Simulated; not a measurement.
# Rh4Si2O8, r2SCAN: a self-consistent calculation at fixed positions

Program: an electronic-structure code (development build), plane waves with its own PAW datasets. The cell is a known structure type with other elements put in, at an estimated volume. It was generated, and needn't be a real material.

## Input

Lengths are in Å, energies in eV and positions fractional. Keys for the starting density, mixing and convergence are left out.

```yaml
crystal:
  lattice:
    - [0.0, 4.14671185, 4.14671185]
    - [4.14671185, 0.0, 4.14671185]
    - [4.14671185, 4.14671185, 0.0]
  atoms:
    - { symbol: Rh, position: [0.625, 0.625, 0.625] }
    - { symbol: Rh, position: [0.125, 0.625, 0.625] }
    - { symbol: Rh, position: [0.625, 0.625, 0.125] }
    - { symbol: Rh, position: [0.625, 0.125, 0.625] }
    - { symbol: Si, position: [0.0, 0.0, 0.0] }
    - { symbol: Si, position: [0.25, 0.25, 0.25] }
    - { symbol: O, position: [0.3689, 0.3689, 0.3689] }
    - { symbol: O, position: [0.3567, 0.8811, 0.8811] }
    - { symbol: O, position: [0.3689, 0.3689, 0.8933] }
    - { symbol: O, position: [0.8811, 0.3567, 0.8811] }
    - { symbol: O, position: [0.8933, 0.3689, 0.3689] }
    - { symbol: O, position: [0.8811, 0.8811, 0.8811] }
    - { symbol: O, position: [0.3689, 0.8933, 0.3689] }
    - { symbol: O, position: [0.8811, 0.8811, 0.3567] }
kpoints:
  mp_grid: { grid: [4, 4, 4], shift: [0.0, 0.0, 0.0] }
magnetization:
  spin_polarized: false
scf:
  occupations: { method: fermi_dirac }
  lower_state_search: "off"
hamiltonian:
  pseudopotentials: { kind: paw }
  xc: r2scan
basis:
  ecutwfc: 500
```

## Result

- Free energy: -31483.0009 eV per cell, -2248.7858 eV per atom (its zero depends on the PAW datasets)
- Energy extrapolated to zero smearing: -31482.8244 eV per cell
- Valence electrons: 124
- k-points at the start of the run: 8
- Spin: not polarised

Electrons near each atom are the smooth valence density's integral over a sphere (radii in Å: Rh 1.40, Si 1.40, O 0.95). The spheres may overlap, only waves up to 11 Å⁻¹ are summed, and the values aren't ionic charges.

| Atom | Electrons |
|---|---|
| Rh 1 | 16.41 |
| Rh 2 | 16.41 |
| Rh 3 | 16.41 |
| Rh 4 | 16.41 |
| Si 5 | 5.94 |
| Si 6 | 5.94 |
| O 7 | 5.82 |
| O 8 | 5.82 |
| O 9 | 5.82 |
| O 10 | 5.82 |
| O 11 | 5.82 |
| O 12 | 5.82 |
| O 13 | 5.82 |
| O 14 | 5.82 |

Long-wave Fourier components of the smooth valence density, as its integral over the cell times exp(-iG·r), in electrons:

| h k l | d, Å | Re | Im |
|---|---|---|---|
| 0 0 1 | 4.788 | -15.7 | 15.7 |
| 0 1 0 | 4.788 | -15.7 | 15.7 |
| 1 0 0 | 4.788 | -15.7 | 15.7 |
| 1 1 1 | 4.788 | -15.7 | -15.7 |
| 0 1 -1 | 2.932 | 1.89 | 0.00 |
| 1 0 -1 | 2.932 | 1.89 | 0.00 |
| 1 1 2 | 2.932 | 1.89 | 0.00 |
| 1 2 1 | 2.932 | 1.89 | 0.00 |
| 1 -1 0 | 2.932 | 1.89 | 0.00 |
| 2 1 1 | 2.932 | 1.89 | 0.00 |
| 0 1 2 | 2.501 | 13.6 | 13.6 |
| 0 2 1 | 2.501 | 13.6 | 13.6 |
| 1 0 2 | 2.501 | 13.6 | 13.6 |
| 1 1 -1 | 2.501 | 13.6 | -13.6 |

This state isn't known to be the ground state.
